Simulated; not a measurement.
# Tl4Zr2S6, PBE: a self-consistent calculation at fixed positions

Program: an electronic-structure code (development build), plane waves with its own PAW datasets. The cell is disordered. It was generated, and needn't be a real material.

## Input

Lengths are in Å, energies in eV and positions fractional. Keys for the starting density, mixing and convergence are left out.

```yaml
crystal:
  lattice:
    - [6.940671, -0.093454, -0.501542]
    - [-0.747804, 6.075147, -0.928688]
    - [-0.075742, -0.334689, 7.546515]
  atoms:
    - { symbol: Tl, position: [0.887074, 0.250083, 0.211311] }
    - { symbol: Tl, position: [0.798634, 0.754067, 0.996094] }
    - { symbol: Tl, position: [0.264375, 0.846463, 0.367659] }
    - { symbol: Tl, position: [0.139657, 0.868438, 0.763733] }
    - { symbol: Zr, position: [0.642345, 0.130005, 0.768893] }
    - { symbol: Zr, position: [0.397785, 0.338412, 0.256884] }
    - { symbol: S, position: [0.412497, 0.517572, 0.903422] }
    - { symbol: S, position: [0.78285, 0.682877, 0.361147] }
    - { symbol: S, position: [0.906901, 0.448197, 0.590073] }
    - { symbol: S, position: [0.043382, 0.412787, 0.913492] }
    - { symbol: S, position: [0.223322, 0.259208, 0.608962] }
    - { symbol: S, position: [0.583241, 0.619542, 0.630251] }
kpoints:
  mp_grid: { grid: [3, 3, 3], shift: [0.5, 0.0, 0.0] }
magnetization:
  spin_polarized: false
scf:
  occupations: { method: fermi_dirac }
  lower_state_search: "off"
hamiltonian:
  pseudopotentials: { kind: paw }
  xc: pbe
basis:
  ecutwfc: 420
```

## Result

- Free energy: -59552.9195 eV per cell, -4962.7433 eV per atom (its zero depends on the PAW datasets)
- Energy extrapolated to zero smearing: -59552.7456 eV per cell
- Valence electrons: 112
- k-points at the start of the run: 14
- Spin: not polarised

Electrons near each atom are the smooth valence density's integral over a sphere (radii in Å: Tl 1.40, Zr 1.40, S 1.32). The spheres may overlap, only waves up to 11 Å⁻¹ are summed, and the values aren't ionic charges.

| Atom | Electrons |
|---|---|
| Tl 1 | 11.24 |
| Tl 2 | 11.26 |
| Tl 3 | 11.20 |
| Tl 4 | 11.21 |
| Zr 5 | 9.62 |
| Zr 6 | 9.63 |
| S 7 | 5.13 |
| S 8 | 5.11 |
| S 9 | 5.12 |
| S 10 | 5.14 |
| S 11 | 5.13 |
| S 12 | 5.10 |

Long-wave Fourier components of the smooth valence density, as the integral over the cell of the density times exp(-iG·r), in electrons:

| h k l | d, Å | Re | Im |
|---|---|---|---|
| 0 0 1 | 7.370 | 1.68 | 3.53 |
| 1 0 0 | 6.866 | 6.08 | 1.31 |
| 0 1 0 | 6.014 | -4.20 | 1.02 |
| 1 0 -1 | 5.318 | 5.19 | 12.4 |
| 0 1 -1 | 5.210 | 5.18 | -4.74 |
| 1 -1 0 | 4.880 | 0.91 | -8.18 |
| 1 0 1 | 4.774 | 4.03 | 12.6 |
| 0 1 1 | 4.253 | -8.19 | 5.59 |
| 1 -1 1 | 4.247 | 10.9 | 3.76 |
| 1 1 0 | 4.237 | 4.66 | -2.20 |
| 1 1 -1 | 4.061 | 2.39 | 12.2 |
| 1 -1 -1 | 3.911 | 2.99 | 9.77 |
| 0 0 2 | 3.685 | -17.8 | 8.38 |
| 0 1 -2 | 3.474 | 3.82 | 11.8 |

This state isn't known to be the ground state.
